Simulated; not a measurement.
# TiPbO3, a composed functional: a self-consistent calculation at fixed positions

Program: an electronic-structure code (development build), plane waves with its own PAW datasets. The cell matches entry 1525905 of the Crystallography Open Database, at 0.962 times its volume per atom.

## Input

Lengths are in Å, energies in eV and positions fractional. Keys for the starting density, mixing and convergence are left out.

```yaml
crystal:
  lattice:
    - [3.85004131, 0.0, 0.0]
    - [0.0, 3.85004131, 0.0]
    - [0.0, 0.0, 4.09751181]
  atoms:
    - { symbol: Ti, position: [0.0, 0.0, 0.0337] }
    - { symbol: Pb, position: [0.5, 0.5, 0.5] }
    - { symbol: O, position: [0.0, 0.0, 0.6088] }
    - { symbol: O, position: [0.5, 0.0, 0.1123] }
    - { symbol: O, position: [0.0, 0.5, 0.1123] }
kpoints:
  mp_grid: { grid: [5, 5, 5], shift: [0.5, 0.5, 0.5] }
magnetization:
  spin_polarized: false
scf:
  occupations: { method: fermi_dirac, width: 0.0106 }
  lower_state_search: "off"
hamiltonian:
  pseudopotentials: { kind: paw }
  xc: { exchange: { slater: 0.68, rpbe: 0.32 }, correlation: pbe }
basis:
  ecutwfc: 420
```

## Result

- Free energy: -15757.8132 eV per cell, -3151.5626 eV per atom (its zero depends on the PAW datasets)
- Energy extrapolated to zero smearing: -15757.8132 eV per cell
- Valence electrons: 44
- k-points at the start of the run: 18
- Spin: not polarised

Electrons near each atom are the smooth valence density's integral over a sphere (radii in Å: Ti 1.40, Pb 1.40, O 0.95). The spheres may overlap, only waves up to 11 Å⁻¹ are summed, and the values aren't ionic charges.

| Atom | Electrons |
|---|---|
| Ti 1 | 12.33 |
| Pb 2 | 11.87 |
| O 3 | 5.68 |
| O 4 | 5.68 |
| O 5 | 5.68 |

Long-wave Fourier components of the smooth valence density, as its integral over the cell times exp(-iG·r), in electrons:

| h k l | d, Å | Re | Im |
|---|---|---|---|
| 0 0 1 | 4.098 | 2.86 | -5.22 |
| 0 1 0 | 3.850 | 4.32 | 0.00 |
| 1 0 0 | 3.850 | 4.32 | 0.00 |
| 0 1 1 | 2.806 | 10.3 | 1.26 |
| 0 1 -1 | 2.806 | 10.3 | -1.26 |
| 1 0 1 | 2.806 | 10.3 | 1.26 |
| 1 0 -1 | 2.806 | 10.3 | -1.26 |
| 1 1 0 | 2.722 | 9.13 | 0.00 |
| 1 -1 0 | 2.722 | 9.13 | 0.00 |
| 1 1 1 | 2.268 | -7.90 | 5.67 |
| 1 1 -1 | 2.268 | -7.90 | -5.67 |
| 1 -1 1 | 2.268 | -7.90 | 5.67 |
| 1 -1 -1 | 2.268 | -7.90 | -5.67 |
| 0 0 2 | 2.049 | 10.5 | -11.2 |

This state isn't known to be the ground state.
